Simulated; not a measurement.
# Hf22, r2SCAN: a self-consistent calculation at fixed positions

Program: an electronic-structure code (development build), plane waves with its own PAW datasets. The cell is a slab in vacuum. It was generated, and needn't be a real material.

## Input

Lengths are in Å, energies in eV and positions fractional. Keys for the starting density, mixing and convergence are left out.

```yaml
crystal:
  lattice:
    - [5.842215, 0.0, 0.0]
    - [-0.808463, 3.029773, 0.0]
    - [0.0, 0.0, 37.579459]
  atoms:
    - { symbol: Hf, position: [0.111191, 0.552789, 0.038298] }
    - { symbol: Hf, position: [0.882332, 0.880897, 0.102196] }
    - { symbol: Hf, position: [0.66087, 0.254776, 0.163348] }
    - { symbol: Hf, position: [0.465275, 0.625887, 0.220648] }
    - { symbol: Hf, position: [0.199572, 0.983816, 0.287956] }
    - { symbol: Hf, position: [0.969995, 0.442545, 0.353678] }
    - { symbol: Hf, position: [0.744027, 0.673713, 0.412682] }
    - { symbol: Hf, position: [0.507344, 0.021305, 0.481028] }
    - { symbol: Hf, position: [0.318264, 0.485487, 0.539214] }
    - { symbol: Hf, position: [0.075045, 0.809968, 0.603638] }
    - { symbol: Hf, position: [0.814448, 0.172782, 0.66587] }
    - { symbol: Hf, position: [0.634534, 0.783943, 0.028369] }
    - { symbol: Hf, position: [0.426629, 0.181664, 0.092113] }
    - { symbol: Hf, position: [0.1838, 0.464512, 0.149601] }
    - { symbol: Hf, position: [0.960389, 0.938845, 0.214204] }
    - { symbol: Hf, position: [0.740796, 0.287731, 0.277448] }
    - { symbol: Hf, position: [0.517497, 0.616066, 0.34004] }
    - { symbol: Hf, position: [0.291506, 0.030232, 0.402646] }
    - { symbol: Hf, position: [0.065368, 0.376664, 0.463298] }
    - { symbol: Hf, position: [0.798517, 0.739624, 0.528348] }
    - { symbol: Hf, position: [0.583161, 0.058469, 0.587789] }
    - { symbol: Hf, position: [0.393476, 0.450255, 0.653565] }
kpoints:
  mp_grid: { grid: [3, 6, 1], shift: [0.0, 0.5, 0.0] }
magnetization:
  spin_polarized: false
scf:
  occupations: { method: fermi_dirac }
  lower_state_search: "off"
hamiltonian:
  pseudopotentials: { kind: paw }
  xc: r2scan
basis:
  ecutwfc: 500
```

## Result

- Free energy: -346119.9169 eV per cell, -15732.7235 eV per atom (its zero depends on the PAW datasets)
- Energy extrapolated to zero smearing: -346119.5756 eV per cell
- Valence electrons: 572
- k-points at the start of the run: 9
- Spin: not polarised

Electrons near each atom are the smooth valence density's integral over a sphere (radii in Å: Hf 1.40). The spheres may overlap, only waves up to 11 Å⁻¹ are summed, and the values aren't ionic charges.

| Atom | Electrons |
|---|---|
| Hf 1 | 23.95 |
| Hf 2 | 24.17 |
| Hf 3 | 24.25 |
| Hf 4 | 24.16 |
| Hf 5 | 24.02 |
| Hf 6 | 24.16 |
| Hf 7 | 24.15 |
| Hf 8 | 24.21 |
| Hf 9 | 24.29 |
| Hf 10 | 24.03 |
| Hf 11 | 23.96 |
| Hf 12 | 23.94 |
| Hf 13 | 24.15 |
| Hf 14 | 24.19 |
| Hf 15 | 24.13 |
| Hf 16 | 24.10 |
| Hf 17 | 24.13 |
| Hf 18 | 24.14 |
| Hf 19 | 24.07 |
| Hf 20 | 24.20 |
| Hf 21 | 24.21 |
| Hf 22 | 24.04 |

Long-wave Fourier components of the smooth valence density, as its integral over the cell times exp(-iG·r), in electrons:

| h k l | d, Å | Re | Im |
|---|---|---|---|
| 0 0 1 | 37.580 | -123 | -181 |
| 0 0 2 | 18.790 | 44.7 | -119 |
| 0 0 3 | 12.527 | 13.3 | -7.61 |
| 0 0 4 | 9.395 | -40.6 | -30.0 |
| 0 0 5 | 7.516 | 6.93 | -46.3 |
| 0 0 6 | 6.263 | 20.9 | -15.2 |
| 1 0 0 | 5.645 | -18.6 | 16.2 |
| 1 0 1 | 5.582 | 15.1 | -3.05 |
| 1 0 -1 | 5.582 | 9.53 | 8.65 |
| 1 0 2 | 5.406 | -3.49 | 1.56 |
| 1 0 -2 | 5.406 | -14.6 | -19.9 |
| 0 0 7 | 5.369 | -21.2 | -3.58 |
| 1 0 3 | 5.146 | 0.06 | -5.39 |
| 1 0 -3 | 5.146 | 6.79 | 16.9 |

This state isn't known to be the ground state.
